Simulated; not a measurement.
# KAuF6, RPBE: a self-consistent calculation at fixed positions

Program: an electronic-structure code (development build), plane waves with its own PAW datasets. The cell is disordered. It was generated, and needn't be a real material.

## Input

Lengths are in Å, energies in eV and positions fractional. Keys for the starting density, mixing and convergence are left out.

```yaml
crystal:
  lattice:
    - [5.081001, 0.897055, -0.34292]
    - [1.435022, 5.824097, 0.294391]
    - [0.275679, 0.948656, 4.827473]
  atoms:
    - { symbol: K, position: [0.186265, 0.216488, 0.683001] }
    - { symbol: Au, position: [0.504957, 0.636904, 0.364169] }
    - { symbol: F, position: [0.337355, 0.411491, 0.112499] }
    - { symbol: F, position: [0.054632, 0.019366, 0.250779] }
    - { symbol: F, position: [0.778599, 0.025408, 0.518891] }
    - { symbol: F, position: [0.891347, 0.807851, 0.20052] }
    - { symbol: F, position: [0.928462, 0.5259, 0.081402] }
    - { symbol: F, position: [0.527713, 0.052199, 0.223765] }
kpoints:
  mp_grid: { grid: [4, 4, 4], shift: [0.5, 0.0, 0.5] }
magnetization:
  spin_polarized: false
scf:
  occupations: { method: cold, width: 0.055 }
  lower_state_search: "off"
hamiltonian:
  pseudopotentials: { kind: paw }
  xc: rpbe
basis:
  ecutwfc: 420
```

## Result

- Free energy: -19552.8062 eV per cell, -2444.1008 eV per atom (its zero depends on the PAW datasets)
- Energy extrapolated to zero smearing: -19552.8051 eV per cell
- Valence electrons: 70
- k-points at the start of the run: 32
- Spin: not polarised

Electrons near each atom are the smooth valence density's integral over a sphere (radii in Å: K 1.40, Au 1.40, F 0.96). The spheres may overlap, only waves up to 11 Å⁻¹ are summed, and the values aren't ionic charges.

| Atom | Electrons |
|---|---|
| K 1 | 7.80 |
| Au 2 | 17.40 |
| F 3 | 6.51 |
| F 4 | 6.50 |
| F 5 | 6.52 |
| F 6 | 6.46 |
| F 7 | 6.50 |
| F 8 | 6.48 |

Long-wave Fourier components of the smooth valence density, as the integral over the cell of the density times exp(-iG·r), in electrons:

| h k l | d, Å | Re | Im |
|---|---|---|---|
| 0 1 0 | 5.315 | 0.45 | 4.83 |
| 0 0 1 | 4.756 | -5.82 | -30.3 |
| 1 0 0 | 4.723 | -4.45 | 0.82 |
| 1 1 0 | 4.573 | -1.76 | 1.05 |
| 0 1 1 | 4.117 | 6.95 | -2.23 |
| 1 1 1 | 3.557 | -9.02 | 1.71 |
| 1 0 -1 | 3.504 | 4.54 | -11.5 |
| 1 0 1 | 3.217 | 13.3 | 2.91 |
| 0 1 -1 | 3.159 | -20.3 | -4.25 |
| 1 1 -1 | 3.085 | -13.6 | 12.3 |
| 1 -1 0 | 2.979 | 17.9 | 9.56 |
| 1 2 0 | 2.867 | 4.57 | 16.4 |
| 1 -1 -1 | 2.788 | -6.87 | -6.13 |
| 1 2 1 | 2.750 | 5.14 | -19.4 |

This state isn't known to be the ground state.
